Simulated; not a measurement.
# W, a composed functional: a self-consistent calculation at fixed positions

Program: an electronic-structure code (development build), plane waves with its own PAW datasets. The cell matches entry 9006506 of the Crystallography Open Database, at 1.019 times its volume per atom.

## Input

Lengths are in Å, energies in eV and positions fractional. Keys for the starting density, mixing and convergence are left out.

```yaml
crystal:
  lattice:
    - [-1.61860091, 1.61860091, 1.61860091]
    - [1.61860091, -1.61860091, 1.61860091]
    - [1.61860091, 1.61860091, -1.61860091]
  atoms:
    - { symbol: W, position: [0.0, 0.0, 0.0] }
kpoints:
  mp_grid: { grid: [8, 8, 8], shift: [0.0, 0.0, 0.0] }
magnetization:
  spin_polarized: false
scf:
  occupations: { method: fermi_dirac }
  lower_state_search: "off"
hamiltonian:
  pseudopotentials: { kind: paw }
  xc: { exchange: rpw86, correlation: vwn5 }
basis:
  ecutwfc: 420
```

## Result

- Free energy: -10544.8872 eV per cell, -10544.8872 eV per atom (its zero depends on the PAW datasets)
- Energy extrapolated to zero smearing: -10544.8827 eV per cell
- Valence electrons: 14
- k-points at the start of the run: 29
- Spin: not polarised

Electrons near each atom are the smooth valence density's integral over a sphere (radii in Å: W 1.40). The spheres may overlap, only waves up to 11 Å⁻¹ are summed, and the values aren't ionic charges.

| Atom | Electrons |
|---|---|
| W 1 | 12.52 |

Long-wave Fourier components of the smooth valence density, as its integral over the cell times exp(-iG·r), in electrons:

| h k l | d, Å | Re | Im |
|---|---|---|---|
| 1 0 -1 | 2.289 | 4.98 | 0.00 |
| 1 -1 0 | 2.289 | 4.98 | 0.00 |
| 0 0 1 | 2.289 | 4.98 | 0.00 |
| 0 1 0 | 2.289 | 4.98 | 0.00 |
| 0 1 -1 | 2.289 | 4.98 | 0.00 |
| 1 0 0 | 2.289 | 4.98 | 0.00 |
| 1 -1 -1 | 1.619 | 2.28 | 0.00 |
| 1 1 -1 | 1.619 | 2.28 | 0.00 |
| 1 -1 1 | 1.619 | 2.28 | 0.00 |
| 0 1 1 | 1.322 | 1.12 | 0.00 |
| 0 1 -2 | 1.322 | 1.12 | 0.00 |
| 0 2 -1 | 1.322 | 1.12 | 0.00 |
| 1 0 1 | 1.322 | 1.12 | 0.00 |
| 1 0 -2 | 1.322 | 1.12 | 0.00 |

This state isn't known to be the ground state.
